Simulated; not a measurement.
# V8Ru8, PBE: a self-consistent calculation at fixed positions

Program: an electronic-structure code (development build), plane waves with its own PAW datasets. The cell is disordered. It was generated, and needn't be a real material.

## Input

Lengths are in Å, energies in eV and positions fractional. Keys for the starting density, mixing and convergence are left out.

```yaml
crystal:
  lattice:
    - [6.202018, 0.655426, 0.378747]
    - [0.179771, 5.640459, 1.793702]
    - [0.276086, -4.439516, 4.865881]
  atoms:
    - { symbol: V, position: [0.283186, 0.440745, 0.65323] }
    - { symbol: V, position: [0.567675, 0.08329, 0.415622] }
    - { symbol: V, position: [0.903506, 0.6573, 0.77156] }
    - { symbol: V, position: [0.872392, 0.288213, 0.400575] }
    - { symbol: V, position: [0.248653, 0.192011, 0.251123] }
    - { symbol: V, position: [0.04049, 0.158372, 0.678201] }
    - { symbol: V, position: [0.011112, 0.831504, 0.158379] }
    - { symbol: V, position: [0.420982, 0.075627, 0.755892] }
    - { symbol: Ru, position: [0.573905, 0.631561, 0.56907] }
    - { symbol: Ru, position: [0.639715, 0.217003, 0.075586] }
    - { symbol: Ru, position: [0.9883, 0.379345, 0.08054] }
    - { symbol: Ru, position: [0.653979, 0.647929, 0.163118] }
    - { symbol: Ru, position: [0.432451, 0.810313, 0.949719] }
    - { symbol: Ru, position: [0.32697, 0.497393, 0.046289] }
    - { symbol: Ru, position: [0.216853, 0.724722, 0.471597] }
    - { symbol: Ru, position: [0.664906, 0.370146, 0.773611] }
kpoints:
  mp_grid: { grid: [3, 4, 3], shift: [0.0, 0.0, 0.0] }
magnetization:
  spin_polarized: false
scf:
  occupations: { method: fermi_dirac }
  lower_state_search: "off"
hamiltonian:
  pseudopotentials: { kind: paw }
  xc: pbe
basis:
  ecutwfc: 420
```

## Result

- Free energy: -70318.2513 eV per cell, -4394.8907 eV per atom (its zero depends on the PAW datasets)
- Energy extrapolated to zero smearing: -70317.9437 eV per cell
- Valence electrons: 232
- k-points at the start of the run: 19
- Spin: not polarised

Electrons near each atom are the smooth valence density's integral over a sphere (radii in Å: V 1.40, Ru 1.40). The spheres may overlap, only waves up to 11 Å⁻¹ are summed, and the values aren't ionic charges.

| Atom | Electrons |
|---|---|
| V 1 | 13.10 |
| V 2 | 12.80 |
| V 3 | 12.47 |
| V 4 | 12.96 |
| V 5 | 12.78 |
| V 6 | 12.71 |
| V 7 | 12.50 |
| V 8 | 13.10 |
| Ru 9 | 15.86 |
| Ru 10 | 15.69 |
| Ru 11 | 15.84 |
| Ru 12 | 16.03 |
| Ru 13 | 15.91 |
| Ru 14 | 16.16 |
| Ru 15 | 15.42 |
| Ru 16 | 16.13 |

Long-wave Fourier components of the smooth valence density, as its integral over the cell times exp(-iG·r), in electrons:

| h k l | d, Å | Re | Im |
|---|---|---|---|
| 1 0 0 | 6.156 | -21.8 | -2.60 |
| 0 0 1 | 5.971 | 11.5 | 1.41 |
| 0 1 0 | 5.304 | -28.1 | -12.2 |
| 0 1 -1 | 5.210 | -8.65 | 8.15 |
| 1 0 1 | 4.484 | -1.78 | -6.12 |
| 1 1 0 | 4.407 | 5.88 | -14.3 |
| 1 1 -1 | 4.171 | -12.3 | 2.60 |
| 1 0 -1 | 4.112 | -6.11 | 16.0 |
| 1 -1 1 | 3.808 | 5.50 | -1.92 |
| 1 -1 0 | 3.717 | -11.8 | 0.80 |
| 0 1 1 | 3.327 | -8.64 | -5.60 |
| 0 1 -2 | 3.258 | -10.2 | -6.11 |
| 1 1 1 | 3.137 | -2.11 | 2.23 |
| 2 0 0 | 3.078 | 9.99 | -7.30 |

This state isn't known to be the ground state.
